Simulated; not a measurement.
# Co2Sr3O5Cl2, revPBE: a self-consistent calculation at fixed positions

Program: an electronic-structure code (development build), plane waves with its own PAW datasets. The cell is a known structure type with other elements put in, at an estimated volume. It was generated, and needn't be a real material.

## Input

Lengths are in Å, energies in eV and positions fractional. Keys for the starting density, mixing and convergence are left out.

```yaml
crystal:
  lattice:
    - [0.0, 3.91188734, 0.0]
    - [3.91188734, 0.0, 0.0]
    - [1.95594367, 1.95594367, -11.76507115]
  atoms:
    - { symbol: Co, position: [0.42101, 0.42101, 0.15798] }
    - { symbol: Co, position: [0.57899, 0.57899, 0.84202] }
    - { symbol: Sr, position: [0.0, 0.0, 0.0] }
    - { symbol: O, position: [0.5, 0.5, 0.0] }
    - { symbol: Cl, position: [0.29498, 0.29498, 0.41004] }
    - { symbol: Cl, position: [0.70502, 0.70502, 0.58996] }
    - { symbol: O, position: [0.0901, 0.5901, 0.8198] }
    - { symbol: O, position: [0.5901, 0.0901, 0.8198] }
    - { symbol: O, position: [0.9099, 0.4099, 0.1802] }
    - { symbol: O, position: [0.4099, 0.9099, 0.1802] }
    - { symbol: Sr, position: [0.15742, 0.15742, 0.68516] }
    - { symbol: Sr, position: [0.84258, 0.84258, 0.31484] }
kpoints:
  mp_grid: { grid: [5, 5, 2], shift: [0.5, 0.5, 0.0] }
magnetization:
  spin_polarized: false
scf:
  occupations: { method: fermi_dirac }
  lower_state_search: "off"
hamiltonian:
  pseudopotentials: { kind: paw }
  xc: revpbe
basis:
  ecutwfc: 420
```

## Result

- Free energy: -25924.6244 eV per cell, -2160.3854 eV per atom (its zero depends on the PAW datasets)
- Energy extrapolated to zero smearing: -25924.4551 eV per cell
- Valence electrons: 108
- k-points at the start of the run: 18
- Spin: not polarised

Electrons near each atom are the smooth valence density's integral over a sphere (radii in Å: Co 1.39, Sr 1.40, O 0.95, Cl 1.28). The spheres may overlap, only waves up to 11 Å⁻¹ are summed, and the values aren't ionic charges.

| Atom | Electrons |
|---|---|
| Co 1 | 17.23 |
| Co 2 | 17.23 |
| Sr 3 | 7.99 |
| O 4 | 5.68 |
| Cl 5 | 6.30 |
| Cl 6 | 6.30 |
| O 7 | 5.66 |
| O 8 | 5.66 |
| O 9 | 5.66 |
| O 10 | 5.66 |
| Sr 11 | 8.12 |
| Sr 12 | 8.12 |

Long-wave Fourier components of the smooth valence density, as its integral over the cell times exp(-iG·r), in electrons:

| h k l | d, Å | Re | Im |
|---|---|---|---|
| 0 0 1 | 11.765 | 24.7 | 0.00 |
| 0 0 2 | 5.883 | -19.2 | 0.00 |
| 0 0 3 | 3.922 | -23.6 | 0.00 |
| 0 1 0 | 3.859 | -19.4 | 0.00 |
| 0 1 1 | 3.859 | -19.4 | 0.00 |
| 1 0 0 | 3.859 | -19.4 | 0.00 |
| 1 0 1 | 3.859 | -19.4 | 0.00 |
| 0 1 2 | 3.501 | -6.03 | 0.00 |
| 0 1 -1 | 3.501 | -6.03 | 0.00 |
| 1 0 2 | 3.501 | -6.03 | 0.00 |
| 1 0 -1 | 3.501 | -6.03 | 0.00 |
| 0 1 3 | 3.008 | 14.8 | 0.00 |
| 0 1 -2 | 3.008 | 14.8 | 0.00 |
| 1 0 3 | 3.008 | 14.8 | 0.00 |

This state isn't known to be the ground state.
